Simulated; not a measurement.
# Sm2Cd2, PBE +U: a self-consistent calculation at fixed positions

Program: an electronic-structure code (development build), plane waves with its own PAW datasets. The cell matches entry 1524195 of the Crystallography Open Database, at 1.037 times its volume per atom.

## Input

Lengths are in Å, energies in eV and positions fractional. Keys for the starting density, mixing and convergence are left out.

```yaml
crystal:
  lattice:
    - [3.84603163, 3.84603163, 0.0]
    - [0.0, 3.84603163, 3.84603163]
    - [3.84603163, 0.0, 3.84603163]
  atoms:
    - { symbol: Sm, position: [0.25, 0.25, 0.25], spin: 3.5 }
    - { symbol: Sm, position: [0.75, 0.75, 0.75], spin: 3.5 }
    - { symbol: Cd, position: [0.0, 0.0, 0.0] }
    - { symbol: Cd, position: [0.5, 0.5, 0.5] }
  symmetry: { detect: false, time_reversal: true }
kpoints:
  mp_grid: { grid: [4, 4, 4], shift: [0.0, 0.0, 0.0] }
magnetization:
  spin_polarized: true
scf:
  occupations: { method: fermi_dirac }
hamiltonian:
  pseudopotentials: { kind: paw }
  xc: pbe
  hubbard:
    projectors: all-electron-ortho-atomic
    sites: [{ species: Sm, l: f, u_eff: 3.45 }]
basis:
  ecutwfc: 420
```

## Result

- Free energy: -32998.4822 eV per cell, -8249.6205 eV per atom (its zero depends on the PAW datasets)
- Energy extrapolated to zero smearing: -32998.4278 eV per cell
- Valence electrons: 72
- k-points at the start of the run: 36
- Spin: collinear
- Total spin moment of the cell: about 12.4 μB

Electrons near each atom are the smooth valence density's integral over a sphere (radii in Å: Sm 1.40, Cd 1.40). The spheres may overlap, only waves up to 11 Å⁻¹ are summed, and the values aren't ionic charges. The spin moments are the program's own, from other spheres that don't overlap.

| Atom | Electrons | Spin moment, μB |
|---|---|---|
| Sm 1 | 13.81 | 5.91 |
| Sm 2 | 13.81 | 5.91 |
| Cd 3 | 18.79 | 0.05 |
| Cd 4 | 18.79 | 0.05 |

Long-wave Fourier components of the smooth valence density, as its integral over the cell times exp(-iG·r), in electrons:

| h k l | d, Å | Re | Im |
|---|---|---|---|
| 0 1 1 | 3.846 | 9.60 | 0.00 |
| 1 0 1 | 3.846 | 9.60 | 0.00 |
| 1 1 0 | 3.846 | 9.60 | 0.00 |
| 0 1 -1 | 2.720 | 41.0 | 0.00 |
| 1 0 -1 | 2.720 | 41.0 | 0.00 |
| 1 1 2 | 2.720 | 41.0 | 0.00 |
| 1 -1 0 | 2.720 | 41.0 | 0.00 |
| 1 2 1 | 2.720 | 41.0 | 0.00 |
| 2 1 1 | 2.720 | 41.0 | 0.00 |
| 0 0 2 | 2.220 | 8.12 | 0.00 |
| 0 2 0 | 2.220 | 8.12 | 0.00 |
| 2 0 0 | 2.220 | 8.12 | 0.00 |
| 2 2 2 | 2.220 | 8.12 | 0.00 |
| 0 2 2 | 1.923 | 27.3 | 0.00 |

This state isn't known to be the ground state. An open f shell has many self-consistent states, and a run often ends in a higher one.
